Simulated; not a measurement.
# PCuHf, PBE: a self-consistent calculation at fixed positions

Program: an electronic-structure code (development build), plane waves with its own PAW datasets. The cell is strained, with displaced atoms. It was generated, and needn't be a real material.

## Input

Lengths are in Å, energies in eV and positions fractional. Keys for the starting density, mixing and convergence are left out.

```yaml
crystal:
  lattice:
    - [2.045384, 3.33736, 0.103609]
    - [-1.897282, 3.251853, 0.027306]
    - [0.123723, 0.122557, 5.9826]
  atoms:
    - { symbol: P, position: [0.335032, 0.34543, 0.225601] }
    - { symbol: Cu, position: [0.336457, 0.325432, 0.640512] }
    - { symbol: Hf, position: [0.000694, 0.996668, 0.995802] }
kpoints:
  mp_grid: { grid: [5, 5, 3], shift: [0.5, 0.5, 0.0] }
magnetization:
  spin_polarized: false
scf:
  occupations: { method: fermi_dirac }
  lower_state_search: "off"
hamiltonian:
  pseudopotentials: { kind: paw }
  xc: pbe
basis:
  ecutwfc: 420
```

## Result

- Free energy: -23101.8531 eV per cell, -7700.6177 eV per atom (its zero depends on the PAW datasets)
- Energy extrapolated to zero smearing: -23101.8349 eV per cell
- Valence electrons: 50
- k-points at the start of the run: 38
- Spin: not polarised

Electrons near each atom are the smooth valence density's integral over a sphere (radii in Å: P 1.39, Cu 1.40, Hf 1.40). The spheres may overlap, only waves up to 11 Å⁻¹ are summed, and the values aren't ionic charges.

| Atom | Electrons |
|---|---|
| P 1 | 4.55 |
| Cu 2 | 18.18 |
| Hf 3 | 23.76 |

Long-wave Fourier components of the smooth valence density, as its integral over the cell times exp(-iG·r), in electrons:

| h k l | d, Å | Re | Im |
|---|---|---|---|
| 0 0 1 | 5.976 | 12.4 | 10.3 |
| 1 0 0 | 3.445 | 9.59 | -15.3 |
| 0 1 0 | 3.317 | 10.2 | -14.9 |
| 1 1 0 | 3.290 | 9.37 | 15.1 |
| 1 0 1 | 3.057 | 30.3 | 3.05 |
| 0 0 2 | 2.988 | 12.7 | -14.0 |
| 1 1 1 | 2.931 | 13.8 | -11.9 |
| 1 0 -1 | 2.917 | 13.4 | 11.9 |
| 0 1 -1 | 2.916 | 12.4 | 11.9 |
| 0 1 1 | 2.884 | 29.3 | 4.37 |
| 1 1 -1 | 2.836 | 29.2 | -2.32 |
| 1 0 2 | 2.320 | 5.02 | 9.94 |
| 1 1 2 | 2.256 | 26.0 | 4.86 |
| 0 1 -2 | 2.234 | 26.1 | -3.51 |

This state isn't known to be the ground state.
